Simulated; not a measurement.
# O6Ga2In2, r2SCAN with spin-orbit coupling: a self-consistent calculation at fixed positions

Program: an electronic-structure code (development build), plane waves with its own PAW datasets. The cell matches entry 4031807 of the Crystallography Open Database, at 1.043 times its volume per atom.

## Input

Lengths are in Å, energies in eV and positions fractional. Keys for the starting density, mixing and convergence are left out.

```yaml
crystal:
  lattice:
    - [1.678594, 2.907405, 0.0]
    - [-1.678594, 2.907405, 0.0]
    - [0.0, 0.0, 12.210628]
  atoms:
    - { symbol: O, position: [0.3333, 0.3334, 0.0861] }
    - { symbol: O, position: [0.6666, 0.6667, 0.5861] }
    - { symbol: O, position: [0.3333, 0.3334, 0.4139] }
    - { symbol: O, position: [0.6667, 0.6667, 0.9139] }
    - { symbol: O, position: [0.0, 0.0, 0.25] }
    - { symbol: O, position: [0.0, 0.0, 0.75] }
    - { symbol: Ga, position: [0.3333, 0.3334, 0.25] }
    - { symbol: Ga, position: [0.6666, 0.6667, 0.75] }
    - { symbol: In, position: [0.0, 0.0, 0.0] }
    - { symbol: In, position: [0.0, 0.0, 0.5] }
kpoints:
  mp_grid: { grid: [6, 6, 2], shift: [0.0, 0.0, 0.0] }
magnetization:
  noncollinear: true
  spin_orbit: true
scf:
  occupations: { method: methfessel_paxton, width: 0.1867 }
hamiltonian:
  pseudopotentials: { kind: paw_fr }
  xc: r2scan
basis:
  ecutwfc: 500
```

## Result

- Free energy: -22195.2769 eV per cell, -2219.5277 eV per atom (its zero depends on the PAW datasets)
- Energy extrapolated to zero smearing: -22195.2769 eV per cell
- Valence electrons: 88
- k-points at the start of the run: 40
- Spin: spinor wavefunctions, with every site's spin moment under 0.01 μB

Electrons near each atom are the smooth valence density's integral over a sphere (radii in Å: O 0.95, Ga 1.40, In 1.40). The spheres may overlap, only waves up to 11 Å⁻¹ are summed, and the values aren't ionic charges.

| Atom | Electrons |
|---|---|
| O 1 | 5.74 |
| O 2 | 5.74 |
| O 3 | 5.74 |
| O 4 | 5.74 |
| O 5 | 5.77 |
| O 6 | 5.77 |
| Ga 7 | 12.74 |
| Ga 8 | 12.74 |
| In 9 | 11.55 |
| In 10 | 11.55 |

Long-wave Fourier components of the smooth valence density, as its integral over the cell times exp(-iG·r), in electrons:

| h k l | d, Å | Re | Im |
|---|---|---|---|
| 0 0 2 | 6.105 | -1.68 | 0.00 |
| 0 0 4 | 3.053 | 32.1 | 0.00 |
| 0 1 0 | 2.907 | 5.90 | 0.01 |
| 1 0 0 | 2.907 | 5.90 | 0.00 |
| 1 1 0 | 2.907 | 5.91 | 0.00 |
| 0 1 1 | 2.828 | -23.0 | 0.01 |
| 0 1 -1 | 2.828 | 23.0 | -0.01 |
| 1 0 1 | 2.828 | -22.9 | 0.00 |
| 1 0 -1 | 2.828 | 23.0 | 0.01 |
| 1 1 1 | 2.828 | 23.0 | 0.00 |
| 1 1 -1 | 2.828 | -23.0 | 0.00 |
| 0 1 2 | 2.625 | 9.53 | 0.00 |
| 0 1 -2 | 2.625 | 9.53 | 0.00 |
| 1 0 2 | 2.625 | 9.53 | 0.00 |

This state isn't known to be the ground state.
